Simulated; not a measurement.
# F6NaBiCs2, LDA: a self-consistent calculation at fixed positions

Program: an electronic-structure code (development build), plane waves with its own PAW datasets. The cell is strained, with displaced atoms. It was generated, and needn't be a real material.

## Input

Lengths are in Å, energies in eV and positions fractional. Keys for the starting density, mixing and convergence are left out.

```yaml
crystal:
  lattice:
    - [-0.013459, 4.475301, 4.491709]
    - [4.496149, -0.013529, 4.491779]
    - [4.481088, 4.46031, 0.001531]
  atoms:
    - { symbol: F, position: [0.761678, 0.234391, 0.223602] }
    - { symbol: F, position: [0.216665, 0.747775, 0.256594] }
    - { symbol: F, position: [0.228377, 0.75955, 0.749207] }
    - { symbol: F, position: [0.749436, 0.238799, 0.779308] }
    - { symbol: F, position: [0.230756, 0.261568, 0.753173] }
    - { symbol: F, position: [0.774563, 0.760497, 0.231152] }
    - { symbol: Na, position: [0.511487, 0.509859, 0.505306] }
    - { symbol: Bi, position: [0.990342, 0.017681, 0.002075] }
    - { symbol: Cs, position: [0.261262, 0.239273, 0.238393] }
    - { symbol: Cs, position: [0.749447, 0.736724, 0.759201] }
kpoints:
  mp_grid: { grid: [4, 4, 4], shift: [0.0, 0.0, 0.0] }
magnetization:
  spin_polarized: false
scf:
  occupations: { method: fermi_dirac }
  lower_state_search: "off"
hamiltonian:
  pseudopotentials: { kind: paw }
  xc: lda
basis:
  ecutwfc: 420
```

## Result

- Free energy: -29333.8751 eV per cell, -2933.3875 eV per atom (its zero depends on the PAW datasets)
- Energy extrapolated to zero smearing: -29333.8751 eV per cell
- Valence electrons: 84
- k-points at the start of the run: 36
- Spin: not polarised

Electrons near each atom are the smooth valence density's integral over a sphere (radii in Å: F 0.96, Na 1.40, Bi 1.40, Cs 1.40). The spheres may overlap, only waves up to 11 Å⁻¹ are summed, and the values aren't ionic charges.

| Atom | Electrons |
|---|---|
| F 1 | 6.75 |
| F 2 | 6.69 |
| F 3 | 6.67 |
| F 4 | 6.72 |
| F 5 | 6.69 |
| F 6 | 6.70 |
| Na 7 | 8.38 |
| Bi 8 | 13.13 |
| Cs 9 | 6.69 |
| Cs 10 | 6.69 |

Long-wave Fourier components of the smooth valence density, as its integral over the cell times exp(-iG·r), in electrons:

| h k l | d, Å | Re | Im |
|---|---|---|---|
| 0 1 0 | 5.192 | 4.85 | -0.64 |
| 1 0 0 | 5.192 | 7.73 | 1.26 |
| 1 1 1 | 5.171 | 6.96 | 0.73 |
| 0 0 1 | 5.169 | 7.30 | 0.24 |
| 0 1 1 | 4.495 | 20.6 | -5.37 |
| 1 1 0 | 4.491 | 20.4 | 1.63 |
| 1 0 1 | 4.474 | 20.5 | 1.97 |
| 1 -1 0 | 3.181 | 10.5 | 0.32 |
| 1 2 1 | 3.178 | 10.3 | -1.80 |
| 1 0 -1 | 3.177 | 10.6 | 3.85 |
| 2 1 1 | 3.170 | 10.7 | -0.64 |
| 0 1 -1 | 3.169 | 10.6 | -1.72 |
| 1 1 2 | 3.161 | 10.9 | -3.08 |
| 0 2 1 | 2.714 | -3.04 | -0.89 |

This state isn't known to be the ground state.
